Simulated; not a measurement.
# Ge2Ba2, PBE with spin-orbit coupling: a self-consistent calculation at fixed positions

Program: an electronic-structure code (development build), plane waves with its own PAW datasets. The cell is a known structure type with other elements put in, at an estimated volume. It was generated, and needn't be a real material.

## Input

Lengths are in Å, energies in eV and positions fractional. Keys for the starting density, mixing and convergence are left out.

```yaml
crystal:
  lattice:
    - [4.997866, 0.0, 0.0]
    - [2.498933, -5.949288, 0.0]
    - [0.0, 0.0, -4.057044]
  atoms:
    - { symbol: Ge, position: [0.558, 0.884, 0.25] }
    - { symbol: Ge, position: [0.442, 0.116, 0.75] }
    - { symbol: Ba, position: [0.858, 0.284, 0.25] }
    - { symbol: Ba, position: [0.142, 0.716, 0.75] }
kpoints:
  mp_grid: { grid: [4, 3, 5], shift: [0.0, 0.0, 0.5] }
magnetization:
  noncollinear: true
  spin_orbit: true
scf:
  occupations: { method: fermi_dirac, width: 0.0125 }
hamiltonian:
  pseudopotentials: { kind: paw_fr }
  xc: pbe
basis:
  ecutwfc: 420
```

## Result

- Free energy: -20500.9766 eV per cell, -5125.2441 eV per atom (its zero depends on the PAW datasets)
- Energy extrapolated to zero smearing: -20500.9766 eV per cell
- Valence electrons: 48
- k-points at the start of the run: 21
- Spin: spinor wavefunctions, with every site's spin moment under 0.01 μB

Electrons near each atom are the smooth valence density's integral over a sphere (radii in Å: Ge 1.40, Ba 1.40). The spheres may overlap, only waves up to 11 Å⁻¹ are summed, and the values aren't ionic charges.

| Atom | Electrons |
|---|---|
| Ge 1 | 13.04 |
| Ge 2 | 13.04 |
| Ba 3 | 7.42 |
| Ba 4 | 7.42 |

Long-wave Fourier components of the smooth valence density, as its integral over the cell times exp(-iG·r), in electrons:

| h k l | d, Å | Re | Im |
|---|---|---|---|
| 0 1 0 | 5.949 | 15.8 | 0.00 |
| 1 0 0 | 4.608 | -14.4 | 0.00 |
| 1 1 0 | 4.608 | -14.4 | 0.00 |
| 0 1 1 | 3.352 | 5.95 | 0.00 |
| 0 1 -1 | 3.352 | -5.95 | 0.00 |
| 1 2 0 | 3.107 | -15.5 | 0.00 |
| 1 -1 0 | 3.107 | -15.5 | 0.00 |
| 1 0 1 | 3.045 | 12.6 | 0.00 |
| 1 0 -1 | 3.045 | -12.6 | 0.00 |
| 1 1 1 | 3.045 | -12.6 | 0.00 |
| 1 1 -1 | 3.045 | 12.6 | 0.00 |
| 0 2 0 | 2.975 | -4.27 | 0.00 |
| 2 1 0 | 2.499 | 21.5 | 0.00 |
| 1 2 1 | 2.467 | -17.0 | 0.00 |

This state isn't known to be the ground state.
